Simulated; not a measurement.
# NdSi2Ir2, r2SCAN: a self-consistent calculation at fixed positions

Program: an electronic-structure code (development build), plane waves with its own PAW datasets. The cell is a known structure type with other elements put in, at an estimated volume. It was generated, and needn't be a real material.

## Input

Lengths are in Å, energies in eV and positions fractional. Keys for the starting density, mixing and convergence are left out.

```yaml
crystal:
  lattice:
    - [0.0, 4.14674078, 0.0]
    - [4.14674078, 0.0, 0.0]
    - [2.0733709, 2.0733709, -5.15157923]
  atoms:
    - { symbol: Nd, position: [0.0, 0.0, 0.0], spin: 3.0 }
    - { symbol: Si, position: [0.373, 0.373, 0.254] }
    - { symbol: Si, position: [0.627, 0.627, 0.746] }
    - { symbol: Ir, position: [0.75, 0.25, 0.5], spin: -1.0 }
    - { symbol: Ir, position: [0.25, 0.75, 0.5], spin: 1.0 }
kpoints:
  mp_grid: { grid: [5, 5, 4], shift: [0.5, 0.5, 0.0] }
magnetization:
  spin_polarized: true
scf:
  occupations: { method: fermi_dirac }
hamiltonian:
  pseudopotentials: { kind: paw }
  xc: r2scan
basis:
  ecutwfc: 500
```

## Result

- Free energy: -32526.5305 eV per cell, -6505.3061 eV per atom (its zero depends on the PAW datasets)
- Energy extrapolated to zero smearing: -32526.4936 eV per cell
- Valence electrons: 56
- k-points at the start of the run: 33
- Spin: collinear
- Total spin moment of the cell: about 3.4 μB

Electrons near each atom are the smooth valence density's integral over a sphere (radii in Å: Nd 1.40, Si 1.40, Ir 1.40). The spheres may overlap, only waves up to 11 Å⁻¹ are summed, and the values aren't ionic charges. The spin moments are the program's own, from other spheres that don't overlap.

| Atom | Electrons | Spin moment, μB |
|---|---|---|
| Nd 1 | 11.51 | 3.23 |
| Si 2 | 3.86 | 0.00 |
| Si 3 | 3.86 | 0.00 |
| Ir 4 | 16.20 | -0.01 |
| Ir 5 | 16.20 | -0.01 |

Long-wave Fourier components of the smooth valence density, as its integral over the cell times exp(-iG·r), in electrons:

| h k l | d, Å | Re | Im |
|---|---|---|---|
| 0 0 1 | 5.152 | -17.8 | 0.00 |
| 0 1 1 | 3.847 | 5.94 | 0.00 |
| 1 0 1 | 3.847 | 5.94 | 0.00 |
| 0 1 0 | 3.847 | 5.94 | 0.00 |
| 1 0 0 | 3.847 | 5.94 | 0.00 |
| 1 1 1 | 2.932 | -11.2 | 0.00 |
| 1 -1 0 | 2.932 | -11.2 | 0.00 |
| 0 1 2 | 2.645 | 6.51 | 0.00 |
| 1 0 2 | 2.645 | 6.51 | 0.00 |
| 0 1 -1 | 2.645 | 6.50 | 0.00 |
| 1 0 -1 | 2.645 | 6.50 | 0.00 |
| 0 0 2 | 2.576 | 20.6 | 0.00 |
| 1 1 0 | 2.548 | 21.7 | 0.00 |
| 1 1 2 | 2.548 | 21.7 | 0.00 |

This state isn't known to be the ground state. An open f shell has many self-consistent states, and a run often ends in a higher one.
